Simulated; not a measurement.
# Ce2H2Ge2Co2, PBE +U with spin-orbit coupling: a self-consistent calculation at fixed positions

Program: an electronic-structure code (development build), plane waves with its own PAW datasets. The cell matches entry 1533358 of the Crystallography Open Database, at 0.996 times its volume per atom.

## Input

Lengths are in Å, energies in eV and positions fractional. Keys for the starting density, mixing and convergence are left out.

```yaml
crystal:
  lattice:
    - [4.03472879, 0.0, 0.0]
    - [0.0, 4.03472879, 0.0]
    - [0.0, 0.0, 7.72490773]
  atoms:
    - { symbol: Ce, position: [0.25, 0.25, 0.6709], spin: 1, spin_axis: [0.0, 0.0, 1.0] }
    - { symbol: Ce, position: [0.75, 0.75, 0.3291], spin: 1, spin_axis: [0.0, 0.0, 1.0] }
    - { symbol: H, position: [0.25, 0.75, 0.5] }
    - { symbol: H, position: [0.75, 0.25, 0.5] }
    - { symbol: Ge, position: [0.25, 0.25, 0.1643] }
    - { symbol: Ge, position: [0.75, 0.75, 0.8357] }
    - { symbol: Co, position: [0.75, 0.25, 0.0], spin: 3, spin_axis: [0.0, 0.0, 1.0] }
    - { symbol: Co, position: [0.25, 0.75, 0.0], spin: 3, spin_axis: [0.0, 0.0, 1.0] }
kpoints:
  mp_grid: { grid: [5, 5, 3], shift: [0.5, 0.5, 0.0] }
magnetization:
  noncollinear: true
  spin_orbit: true
scf:
  occupations: { method: fermi_dirac }
hamiltonian:
  pseudopotentials: { kind: paw_fr }
  xc: pbe
  hubbard:
    projectors: all-electron-ortho-atomic
    sites:
      - { species: Ce, l: f, u_eff: 3.52 }
      - { species: Co, l: d, u_eff: 1.46 }
basis:
  ecutwfc: 420
```

## Result

- Free energy: -32039.2013 eV per cell, -4004.9002 eV per atom (its zero depends on the PAW datasets)
- Energy extrapolated to zero smearing: -32039.1334 eV per cell
- Valence electrons: 88
- k-points at the start of the run: 75 (the crystal's symmetry wasn't imposed)
- Spin: spinor wavefunctions
- Total spin moment of the cell: about (0.0, 0.0, 0.8) μB

Electrons near each atom are the smooth valence density's integral over a sphere (radii in Å: Ce 1.40, H 0.66, Ge 1.40, Co 1.39). The spheres may overlap, only waves up to 11 Å⁻¹ are summed, and the values aren't ionic charges. The spin moments are the program's own, under a smooth weight round each atom that overlaps its neighbours', so an atom can show some of a neighbour's spin and they needn't add up to the total.

| Atom | Electrons | Spin moment (x, y, z), μB |
|---|---|---|
| Ce 1 | 9.35 | 0.00, 0.00, 0.32 |
| Ce 2 | 9.35 | 0.00, 0.00, 0.32 |
| H 3 | 0.67 | 0.00, 0.00, 0.02 |
| H 4 | 0.67 | 0.00, 0.00, 0.01 |
| Ge 5 | 13.25 | 0.00, 0.00, 0.00 |
| Ge 6 | 13.25 | 0.00, 0.00, 0.00 |
| Co 7 | 16.80 | 0.00, 0.00, 0.89 |
| Co 8 | 16.81 | 0.00, 0.00, -0.85 |

Eigenvalues of the Hubbard occupation matrices (spin and orbital together):

- Ce 1 4f: 0.00 0.00 0.00 0.00 0.01 0.01 0.01 0.01 0.01 0.01 0.01 0.02 0.02 0.98
- Ce 2 4f: 0.00 0.00 0.00 0.00 0.01 0.01 0.01 0.01 0.01 0.01 0.01 0.02 0.02 0.98
- Co 7 3d: 0.40 0.61 0.80 0.81 0.85 0.87 0.89 0.89 0.90 0.91
- Co 8 3d: 0.41 0.61 0.81 0.82 0.85 0.88 0.89 0.89 0.89 0.90

Long-wave Fourier components of the smooth valence density, as its integral over the cell times exp(-iG·r), in electrons:

| h k l | d, Å | Re | Im |
|---|---|---|---|
| 0 0 1 | 7.725 | 34.2 | 0.00 |
| 0 0 2 | 3.862 | 12.2 | 0.00 |
| 0 1 1 | 3.576 | -7.84 | 0.00 |
| 0 1 -1 | 3.576 | 7.84 | 0.00 |
| 1 0 1 | 3.576 | -7.84 | 0.00 |
| 1 0 -1 | 3.576 | 7.84 | 0.00 |
| 1 1 0 | 2.853 | -1.14 | 0.00 |
| 1 -1 0 | 2.853 | 1.14 | 0.00 |
| 0 1 2 | 2.790 | -23.0 | 0.00 |
| 0 1 -2 | 2.790 | 23.0 | 0.00 |
| 1 0 2 | 2.790 | -23.0 | 0.00 |
| 1 0 -2 | 2.790 | 23.0 | 0.00 |
| 1 1 1 | 2.676 | 16.6 | 0.00 |
| 1 1 -1 | 2.676 | 16.6 | 0.00 |

This state isn't known to be the ground state. An open f shell has many self-consistent states, and a run often ends in a higher one.
